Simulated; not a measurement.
# Fe2Cl2O2, a composed functional: a self-consistent calculation at fixed positions

Program: an electronic-structure code (development build), plane waves with its own PAW datasets. The cell is strained, with displaced atoms. It was generated, and needn't be a real material.

## Input

Lengths are in Å, energies in eV and positions fractional. Keys for the starting density, mixing and convergence are left out.

```yaml
crystal:
  lattice:
    - [3.851385, -0.016392, -0.119901]
    - [-0.03344, 7.696478, -0.237163]
    - [-0.105512, -0.102306, 3.383539]
  atoms:
    - { symbol: Fe, position: [0.974278, 0.112986, 0.508329], spin: 4.0 }
    - { symbol: Fe, position: [0.51795, 0.880954, 0.996341], spin: 4.0 }
    - { symbol: Cl, position: [0.039098, 0.295431, 0.06319] }
    - { symbol: Cl, position: [0.506361, 0.700414, 0.470475] }
    - { symbol: O, position: [0.018868, 0.893146, 0.972331] }
    - { symbol: O, position: [0.516219, 0.096127, 0.485715] }
kpoints:
  mp_grid: { grid: [5, 3, 5], shift: [0, 0, 0] }
magnetization:
  spin_polarized: true
scf:
  occupations: { method: fermi_dirac }
hamiltonian:
  pseudopotentials: { kind: paw }
  xc:
    exchange: pbe
    correlation: pbe
    exx: { coeff: 0.33, omega: 0.284 }
basis:
  ecutwfc: 420
```

## Result

- Free energy: -12254.5603 eV per cell, -2042.4267 eV per atom (its zero depends on the PAW datasets)
- Energy extrapolated to zero smearing: -12254.5603 eV per cell
- Valence electrons: 58
- k-points at the start of the run: 38
- Spin: collinear
- Total spin moment of the cell: about 10.0 μB

Electrons near each atom are the smooth valence density's integral over a sphere (radii in Å: Fe 1.40, Cl 1.28, O 0.95). The spheres may overlap, only waves up to 11 Å⁻¹ are summed, and the values aren't ionic charges. The spin moments are the program's own, from other spheres that don't overlap.

| Atom | Electrons | Spin moment, μB |
|---|---|---|
| Fe 1 | 15.86 | 3.75 |
| Fe 2 | 15.71 | 3.95 |
| Cl 3 | 6.40 | 0.18 |
| Cl 4 | 6.41 | 0.20 |
| O 5 | 5.72 | 0.43 |
| O 6 | 5.76 | 0.42 |

Long-wave Fourier components of the smooth valence density, as its integral over the cell times exp(-iG·r), in electrons:

| h k l | d, Å | Re | Im |
|---|---|---|---|
| 0 1 0 | 7.685 | 27.7 | 0.69 |
| 1 0 0 | 3.846 | -0.19 | 2.43 |
| 0 2 0 | 3.843 | -1.96 | 0.10 |
| 1 -1 0 | 3.455 | 0.31 | 20.3 |
| 1 1 0 | 3.423 | 0.07 | -15.0 |
| 0 0 1 | 3.374 | -0.30 | -1.08 |
| 0 1 -1 | 3.162 | 0.92 | 12.2 |
| 0 1 1 | 3.022 | -1.58 | 15.1 |
| 1 -2 0 | 2.734 | -1.62 | 10.4 |
| 1 2 0 | 2.703 | 2.07 | -8.57 |
| 1 0 -1 | 2.619 | -6.64 | -2.97 |
| 0 2 -1 | 2.616 | -0.78 | 29.6 |
| 0 3 0 | 2.562 | -10.3 | -0.79 |
| 1 1 -1 | 2.510 | -11.0 | -2.35 |

This state isn't known to be the ground state.
